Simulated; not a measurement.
# CrCs2F6, PBE with spin-orbit coupling: a self-consistent calculation at fixed positions

Program: an electronic-structure code (development build), plane waves with its own PAW datasets. The cell is a known structure type with other elements put in, at an estimated volume. It was generated, and needn't be a real material.

## Input

Lengths are in Å, energies in eV and positions fractional. Keys for the starting density, mixing and convergence are left out.

```yaml
crystal:
  lattice:
    - [0.0, 4.259402, 4.259402]
    - [4.259402, 0.0, 4.259402]
    - [4.259402, 4.259402, 0.0]
  atoms:
    - { symbol: Cr, position: [0.0, 0.0, 0.0] }
    - { symbol: Cs, position: [0.25, 0.25, 0.25] }
    - { symbol: Cs, position: [0.75, 0.75, 0.75] }
    - { symbol: F, position: [0.798, 0.202, 0.202] }
    - { symbol: F, position: [0.202, 0.798, 0.202] }
    - { symbol: F, position: [0.202, 0.798, 0.798] }
    - { symbol: F, position: [0.798, 0.202, 0.798] }
    - { symbol: F, position: [0.202, 0.202, 0.798] }
    - { symbol: F, position: [0.798, 0.798, 0.202] }
kpoints:
  mp_grid: { grid: [4, 4, 4], shift: [0.0, 0.0, 0.0] }
magnetization:
  noncollinear: true
  spin_orbit: true
scf:
  occupations: { method: fermi_dirac }
hamiltonian:
  pseudopotentials: { kind: paw_fr }
  xc: pbe
basis:
  ecutwfc: 420
```

## Result

- Free energy: -19584.0029 eV per cell, -2176.0003 eV per atom (its zero depends on the PAW datasets)
- Energy extrapolated to zero smearing: -19583.8183 eV per cell
- Valence electrons: 74
- k-points at the start of the run: 8
- Spin: spinor wavefunctions, with every site's spin moment under 0.01 μB

Electrons near each atom are the smooth valence density's integral over a sphere (radii in Å: Cr 1.40, Cs 1.40, F 0.96). The spheres may overlap, only waves up to 11 Å⁻¹ are summed, and the values aren't ionic charges.

| Atom | Electrons |
|---|---|
| Cr 1 | 17.40 |
| Cs 2 | 6.73 |
| Cs 3 | 6.73 |
| F 4 | 6.79 |
| F 5 | 6.79 |
| F 6 | 6.79 |
| F 7 | 6.79 |
| F 8 | 6.79 |
| F 9 | 6.79 |

Long-wave Fourier components of the smooth valence density, as its integral over the cell times exp(-iG·r), in electrons:

| h k l | d, Å | Re | Im |
|---|---|---|---|
| 0 0 1 | 4.918 | 23.0 | 0.00 |
| 0 1 0 | 4.918 | 23.0 | 0.00 |
| 1 0 0 | 4.918 | 23.0 | 0.00 |
| 1 1 1 | 4.918 | 23.0 | 0.00 |
| 0 1 1 | 4.259 | 15.6 | 0.00 |
| 1 0 1 | 4.259 | 15.6 | 0.00 |
| 1 1 0 | 4.259 | 15.6 | 0.00 |
| 1 2 1 | 3.012 | 8.14 | 0.00 |
| 2 1 1 | 3.012 | 8.14 | 0.00 |
| 0 1 -1 | 3.012 | 8.14 | 0.00 |
| 1 0 -1 | 3.012 | 8.14 | 0.00 |
| 1 1 2 | 3.012 | 8.14 | 0.00 |
| 1 -1 0 | 3.012 | 8.14 | 0.00 |
| 0 1 2 | 2.568 | 6.32 | 0.00 |

A later search on this cell and these settings reached a state 88 meV per atom lower, so the state above isn't the ground state.
